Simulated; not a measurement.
# SeO2, PBE: a self-consistent calculation at fixed positions

Program: an electronic-structure code (development build), plane waves with its own PAW datasets. The system is an isolated atom, molecule or cluster in a periodic box.

## Input

Lengths are in Å, energies in eV and positions fractional. Keys for the starting density, mixing and convergence are left out.

```yaml
crystal:
  lattice:
    - [11.180642, 0.0, 0.0]
    - [0.0, 12.707929, 0.0]
    - [0.0, 0.0, 12.117603]
  atoms:
    - { symbol: Se, position: [0.521030084, 0.552118304, 0.546247003] }
    - { symbol: O, position: [0.521161503, 0.421289841, 0.558186408] }
    - { symbol: O, position: [0.478838497, 0.578710159, 0.441813592] }
kpoints:
  mp_grid: { grid: [1, 1, 1], shift: [0.0, 0.0, 0.0] }
magnetization:
  spin_polarized: false
scf:
  occupations: { method: gaussian, width: 0.0664 }
  lower_state_search: "off"
hamiltonian:
  pseudopotentials: { kind: paw }
  xc: pbe
basis:
  ecutwfc: 420
```

## Result

- Free energy: -6598.2025 eV per cell, -2199.4008 eV per atom (its zero depends on the PAW datasets)
- Energy extrapolated to zero smearing: -6598.2025 eV per cell
- Valence electrons: 28
- k-points at the start of the run: 1
- Spin: not polarised

Electrons near each atom are the smooth valence density's integral over a sphere (radii in Å: Se 1.40, O 0.95). The spheres may overlap, only waves up to 11 Å⁻¹ are summed, and the values aren't ionic charges.

| Atom | Electrons |
|---|---|
| Se 1 | 17.60 |
| O 2 | 5.63 |
| O 3 | 6.21 |

Long-wave Fourier components of the smooth valence density, as its integral over the cell times exp(-iG·r), in electrons:

| h k l | d, Å | Re | Im |
|---|---|---|---|
| 0 1 0 | 12.708 | -25.1 | 4.76 |
| 0 0 1 | 12.118 | -25.8 | 4.33 |
| 1 0 0 | 11.181 | -27.0 | 1.98 |
| 0 1 1 | 8.770 | 23.9 | -8.44 |
| 0 1 -1 | 8.770 | 22.4 | -0.45 |
| 1 1 0 | 8.394 | 24.3 | -6.42 |
| 1 -1 0 | 8.394 | 24.0 | 2.76 |
| 1 0 1 | 8.217 | 23.7 | -6.00 |
| 1 0 -1 | 8.217 | 26.0 | 2.32 |
| 1 1 1 | 6.900 | -22.1 | 9.65 |
| 1 1 -1 | 6.900 | -22.8 | 2.33 |
| 1 -1 1 | 6.900 | -20.5 | 1.44 |
| 1 -1 -1 | 6.900 | -23.9 | -6.62 |
| 0 2 0 | 6.354 | 17.4 | -8.42 |

This state isn't known to be the ground state.
